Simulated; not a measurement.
# As4Te6P, a composed functional: a self-consistent calculation at fixed positions

Program: an electronic-structure code (development build), plane waves with its own PAW datasets. The cell is a crystal's, with a point defect. It was generated, and needn't be a real material.

## Input

Lengths are in Å, energies in eV and positions fractional. Keys for the starting density, mixing and convergence are left out.

```yaml
crystal:
  lattice:
    - [0.058511, 4.035998, 0.058587]
    - [7.229527, -1.913531, -0.039505]
    - [0.897031, -0.131001, -9.838423]
  atoms:
    - { symbol: As, position: [0.61305, 0.221667, 0.557929] }
    - { symbol: As, position: [0.397202, 0.777082, 0.439466] }
    - { symbol: As, position: [0.208646, 0.412899, 0.861528] }
    - { symbol: As, position: [0.807875, 0.599302, 0.140019] }
    - { symbol: Te, position: [0.0258, 0.051025, 0.716019] }
    - { symbol: Te, position: [0.975864, 0.943359, 0.293719] }
    - { symbol: Te, position: [0.776373, 0.546086, 0.661372] }
    - { symbol: Te, position: [0.208615, 0.435334, 0.342933] }
    - { symbol: Te, position: [0.373718, 0.750839, 0.966392] }
    - { symbol: Te, position: [0.633328, 0.24487, 0.034607] }
    - { symbol: P, position: [0.051269, 0.085386, 0.049197] }
kpoints:
  mp_grid: { grid: [5, 3, 2], shift: [0.5, 0.0, 0.0] }
magnetization:
  spin_polarized: false
scf:
  occupations: { method: fermi_dirac, width: 0.0751 }
  lower_state_search: "off"
hamiltonian:
  pseudopotentials: { kind: paw }
  xc:
    exchange: { pbe: { weight: 1.0, kappa: 0.986, mu: 0.2314 } }
    correlation: { pbe: { weight: 1.0, beta: 0.0386 } }
basis:
  ecutwfc: 420
```

## Result

- Free energy: -62301.6332 eV per cell, -5663.7848 eV per atom (its zero depends on the PAW datasets)
- Energy extrapolated to zero smearing: -62301.5970 eV per cell
- Valence electrons: 161
- k-points at the start of the run: 16
- Spin: not polarised

Electrons near each atom are the smooth valence density's integral over a sphere (radii in Å: As 1.40, Te 1.40, P 1.39). The spheres may overlap, only waves up to 11 Å⁻¹ are summed, and the values aren't ionic charges.

| Atom | Electrons |
|---|---|
| As 1 | 13.84 |
| As 2 | 13.87 |
| As 3 | 13.92 |
| As 4 | 13.83 |
| Te 5 | 14.03 |
| Te 6 | 14.13 |
| Te 7 | 14.05 |
| Te 8 | 14.05 |
| Te 9 | 14.07 |
| Te 10 | 14.38 |
| P 11 | 4.87 |

Long-wave Fourier components of the smooth valence density, as its integral over the cell times exp(-iG·r), in electrons:

| h k l | d, Å | Re | Im |
|---|---|---|---|
| 0 0 1 | 9.834 | 1.86 | -1.30 |
| 0 1 0 | 7.225 | -14.0 | -2.30 |
| 0 1 1 | 6.099 | 8.20 | -2.43 |
| 0 1 -1 | 5.581 | -22.3 | 0.93 |
| 0 0 2 | 4.917 | 6.88 | -0.04 |
| 0 1 2 | 4.253 | -11.3 | -2.27 |
| 1 0 0 | 3.917 | 3.45 | -0.27 |
| 0 1 -2 | 3.900 | 8.27 | -0.50 |
| 1 -1 0 | 3.854 | 0.18 | 1.21 |
| 1 -1 -1 | 3.654 | -0.77 | 0.98 |
| 1 0 -1 | 3.643 | 0.84 | 0.69 |
| 1 0 1 | 3.635 | 0.48 | -3.23 |
| 0 2 0 | 3.613 | 0.58 | -1.02 |
| 1 -1 1 | 3.526 | -0.36 | 0.24 |

This state isn't known to be the ground state.
